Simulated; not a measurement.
# O2Eu2Cl2, a composed functional: a self-consistent calculation at fixed positions

Program: an electronic-structure code (development build), plane waves with its own PAW datasets. The cell matches entry 1542170 of the Crystallography Open Database, at 1.040 times its volume per atom.

## Input

Lengths are in Å, energies in eV and positions fractional. Keys for the starting density, mixing and convergence are left out.

```yaml
crystal:
  lattice:
    - [4.01628692, 0.0, 0.0]
    - [0.0, 4.01628692, 0.0]
    - [0.0, 0.0, 6.78228344]
  atoms:
    - { symbol: O, position: [0.0, 0.0, 0.0] }
    - { symbol: O, position: [0.5, 0.5, 0.0] }
    - { symbol: Eu, position: [0.0, 0.5, 0.17], spin: 7.0 }
    - { symbol: Eu, position: [0.5, 0.0, 0.83], spin: 7.0 }
    - { symbol: Cl, position: [0.0, 0.5, 0.63] }
    - { symbol: Cl, position: [0.5, 0.0, 0.37] }
kpoints:
  mp_grid: { grid: [5, 5, 3], shift: [0, 0, 0] }
magnetization:
  spin_polarized: true
scf:
  occupations: { method: gaussian, width: 0.0398 }
hamiltonian:
  pseudopotentials: { kind: paw }
  xc:
    exchange: pbe
    correlation: pbe
    exx: { coeff: 0.137, omega: 0.145 }
basis:
  ecutwfc: 420
```

## Result

- Free energy: -20840.3666 eV per cell, -3473.3944 eV per atom (its zero depends on the PAW datasets)
- Energy extrapolated to zero smearing: -20840.3666 eV per cell
- Valence electrons: 60
- k-points at the start of the run: 12
- Spin: collinear
- Total spin moment of the cell: about 12.0 μB

Electrons near each atom are the smooth valence density's integral over a sphere (radii in Å: O 0.95, Eu 1.40, Cl 1.28). The spheres may overlap, only waves up to 11 Å⁻¹ are summed, and the values aren't ionic charges. The spin moments are the program's own, from other spheres that don't overlap.

| Atom | Electrons | Spin moment, μB |
|---|---|---|
| O 1 | 5.73 | -0.09 |
| O 2 | 5.73 | -0.09 |
| Eu 3 | 14.64 | 5.92 |
| Eu 4 | 14.64 | 5.92 |
| Cl 5 | 6.26 | -0.01 |
| Cl 6 | 6.26 | -0.01 |

Long-wave Fourier components of the smooth valence density, as its integral over the cell times exp(-iG·r), in electrons:

| h k l | d, Å | Re | Im |
|---|---|---|---|
| 0 0 1 | 6.782 | 17.3 | 0.00 |
| 0 1 1 | 3.456 | 0.00 | 12.5 |
| 0 1 -1 | 3.456 | 0.00 | -12.5 |
| 1 0 1 | 3.456 | 0.00 | -12.5 |
| 1 0 -1 | 3.456 | 0.00 | 12.5 |
| 0 0 2 | 3.391 | -1.90 | 0.00 |
| 1 1 0 | 2.840 | -15.8 | 0.00 |
| 1 -1 0 | 2.840 | -15.8 | 0.00 |
| 1 1 1 | 2.620 | 4.12 | 0.00 |
| 1 1 -1 | 2.620 | 4.12 | 0.00 |
| 1 -1 1 | 2.620 | 4.12 | 0.00 |
| 1 -1 -1 | 2.620 | 4.12 | 0.00 |
| 0 1 2 | 2.591 | 0.00 | 19.5 |
| 0 1 -2 | 2.591 | 0.00 | -19.5 |

This state isn't known to be the ground state.
